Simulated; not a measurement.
# ZrRu2, PBE: a self-consistent calculation at fixed positions

Program: an electronic-structure code (development build), plane waves with its own PAW datasets. The cell is a known structure type with other elements put in, at an estimated volume. It was generated, and needn't be a real material.

## Input

Lengths are in Å, energies in eV and positions fractional. Keys for the starting density, mixing and convergence are left out.

```yaml
crystal:
  lattice:
    - [0.0, 2.788474, 2.788474]
    - [2.788474, 0.0, 2.788474]
    - [2.788474, 2.788474, 0.0]
  atoms:
    - { symbol: Zr, position: [0.0, 0.0, 0.0] }
    - { symbol: Ru, position: [0.25, 0.25, 0.25] }
    - { symbol: Ru, position: [0.75, 0.75, 0.75] }
kpoints:
  mp_grid: { grid: [6, 6, 6], shift: [0.0, 0.0, 0.0] }
magnetization:
  spin_polarized: false
scf:
  occupations: { method: fermi_dirac }
  lower_state_search: "off"
hamiltonian:
  pseudopotentials: { kind: paw }
  xc: pbe
basis:
  ecutwfc: 420
```

## Result

- Free energy: -15937.3701 eV per cell, -5312.4567 eV per atom (its zero depends on the PAW datasets)
- Energy extrapolated to zero smearing: -15937.3278 eV per cell
- Valence electrons: 44
- k-points at the start of the run: 16
- Spin: not polarised

Electrons near each atom are the smooth valence density's integral over a sphere (radii in Å: Zr 1.40, Ru 1.40). The spheres may overlap, only waves up to 11 Å⁻¹ are summed, and the values aren't ionic charges.

| Atom | Electrons |
|---|---|
| Zr 1 | 11.52 |
| Ru 2 | 15.85 |
| Ru 3 | 15.85 |

Long-wave Fourier components of the smooth valence density, as its integral over the cell times exp(-iG·r), in electrons:

| h k l | d, Å | Re | Im |
|---|---|---|---|
| 0 0 1 | 3.220 | 6.50 | 0.00 |
| 0 1 0 | 3.220 | 6.50 | 0.00 |
| 1 0 0 | 3.220 | 6.50 | 0.00 |
| 1 1 1 | 3.220 | 6.50 | 0.00 |
| 0 1 1 | 2.788 | -12.6 | 0.00 |
| 1 0 1 | 2.788 | -12.6 | 0.00 |
| 1 1 0 | 2.788 | -12.6 | 0.00 |
| 0 1 -1 | 1.972 | 14.4 | 0.00 |
| 1 0 -1 | 1.972 | 14.4 | 0.00 |
| 1 1 2 | 1.972 | 14.4 | 0.00 |
| 1 2 1 | 1.972 | 14.4 | 0.00 |
| 1 -1 0 | 1.972 | 14.4 | 0.00 |
| 2 1 1 | 1.972 | 14.4 | 0.00 |
| 0 1 2 | 1.681 | 1.96 | 0.00 |

This state isn't known to be the ground state.
